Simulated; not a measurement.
# NaI3F2, r2SCAN: a self-consistent calculation at fixed positions

Program: an electronic-structure code (development build), plane waves with its own PAW datasets. The system is an isolated atom, molecule or cluster in a periodic box.

## Input

Lengths are in Å, energies in eV and positions fractional. Keys for the starting density, mixing and convergence are left out.

```yaml
crystal:
  lattice:
    - [12.723079, 0.0, 0.0]
    - [0.0, 12.91615, 0.0]
    - [0.0, 0.0, 13.559464]
  atoms:
    - { symbol: Na, position: [0.51776839, 0.451929121, 0.532896324] }
    - { symbol: I, position: [0.5669942, 0.361278135, 0.340790533] }
    - { symbol: I, position: [0.363193303, 0.357764272, 0.659209467] }
    - { symbol: I, position: [0.625957507, 0.642235728, 0.590863164] }
    - { symbol: F, position: [0.403339878, 0.543722888, 0.464221674] }
    - { symbol: F, position: [0.636806697, 0.363784924, 0.595043649] }
kpoints:
  mp_grid: { grid: [1, 1, 1], shift: [0.0, 0.0, 0.0] }
magnetization:
  spin_polarized: false
scf:
  occupations: { method: fermi_dirac }
  lower_state_search: "off"
hamiltonian:
  pseudopotentials: { kind: paw }
  xc: r2scan
basis:
  ecutwfc: 500
```

## Result

- Free energy: -25685.9485 eV per cell, -4280.9914 eV per atom (its zero depends on the PAW datasets)
- Energy extrapolated to zero smearing: -25685.5123 eV per cell
- Valence electrons: 74
- k-points at the start of the run: 1
- Spin: not polarised

Electrons near each atom are the smooth valence density's integral over a sphere (radii in Å: Na 1.40, I 1.40, F 0.96). The spheres may overlap, only waves up to 11 Å⁻¹ are summed, and the values aren't ionic charges.

| Atom | Electrons |
|---|---|
| Na 1 | 8.57 |
| I 2 | 14.87 |
| I 3 | 14.88 |
| I 4 | 14.87 |
| F 5 | 6.53 |
| F 6 | 6.54 |

Long-wave Fourier components of the smooth valence density, as its integral over the cell times exp(-iG·r), in electrons:

| h k l | d, Å | Re | Im |
|---|---|---|---|
| 0 0 1 | 13.559 | -52.8 | 13.0 |
| 0 1 0 | 12.916 | -50.7 | -18.5 |
| 1 0 0 | 12.723 | -56.1 | 8.19 |
| 0 1 1 | 9.352 | 35.1 | -0.04 |
| 0 1 -1 | 9.352 | 40.0 | 15.7 |
| 1 0 1 | 9.278 | 45.7 | -13.5 |
| 1 0 -1 | 9.278 | 35.1 | -2.32 |
| 1 1 0 | 9.064 | 31.6 | 10.6 |
| 1 -1 0 | 9.064 | 46.9 | -19.0 |
| 1 1 1 | 7.535 | -23.3 | -13.4 |
| 1 1 -1 | 7.535 | -26.0 | 8.06 |
| 1 -1 1 | 7.535 | -41.2 | 28.2 |
| 1 -1 -1 | 7.535 | -27.2 | -6.94 |
| 0 0 2 | 6.780 | 9.95 | -20.3 |

This state isn't known to be the ground state.
